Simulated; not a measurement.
# NaH, r2SCAN: a self-consistent calculation at fixed positions

Program: an electronic-structure code (development build), plane waves with its own PAW datasets. The cell matches entry 9008680 of the Crystallography Open Database, at 1.002 times its volume per atom.

## Input

Lengths are in Å, energies in eV and positions fractional. Keys for the starting density, mixing and convergence are left out.

```yaml
crystal:
  lattice:
    - [0.0, 2.441749, 2.441749]
    - [2.441749, 0.0, 2.441749]
    - [2.441749, 2.441749, 0.0]
  atoms:
    - { symbol: Na, position: [0.0, 0.0, 0.0] }
    - { symbol: H, position: [0.5, 0.5, 0.5] }
kpoints:
  mp_grid: { grid: [6, 6, 6], shift: [0.0, 0.0, 0.0] }
magnetization:
  spin_polarized: false
scf:
  occupations: { method: fermi_dirac }
  lower_state_search: "off"
hamiltonian:
  pseudopotentials: { kind: paw }
  xc: r2scan
basis:
  ecutwfc: 500
```

## Result

- Free energy: -1505.1302 eV per cell, -752.5651 eV per atom (its zero depends on the PAW datasets)
- Energy extrapolated to zero smearing: -1505.1302 eV per cell
- Valence electrons: 10
- k-points at the start of the run: 16
- Spin: not polarised

Electrons near each atom are the smooth valence density's integral over a sphere (radii in Å: Na 1.40, H 0.66). The spheres may overlap, only waves up to 11 Å⁻¹ are summed, and the values aren't ionic charges.

| Atom | Electrons |
|---|---|
| Na 1 | 8.25 |
| H 2 | 0.63 |

Long-wave Fourier components of the smooth valence density, as its integral over the cell times exp(-iG·r), in electrons:

| h k l | d, Å | Re | Im |
|---|---|---|---|
| 0 0 1 | 2.820 | 5.71 | 0.00 |
| 0 1 0 | 2.820 | 5.71 | 0.00 |
| 1 0 0 | 2.820 | 5.71 | 0.00 |
| 1 1 1 | 2.820 | 5.71 | 0.00 |
| 0 1 1 | 2.442 | 6.73 | 0.00 |
| 1 0 1 | 2.442 | 6.73 | 0.00 |
| 1 1 0 | 2.442 | 6.73 | 0.00 |
| 0 1 -1 | 1.727 | 5.04 | 0.00 |
| 1 0 -1 | 1.727 | 5.04 | 0.00 |
| 1 1 2 | 1.727 | 5.04 | 0.00 |
| 1 2 1 | 1.727 | 5.04 | 0.00 |
| 1 -1 0 | 1.727 | 5.04 | 0.00 |
| 2 1 1 | 1.727 | 5.04 | 0.00 |
| 0 1 2 | 1.472 | 3.69 | 0.00 |

This state isn't known to be the ground state.
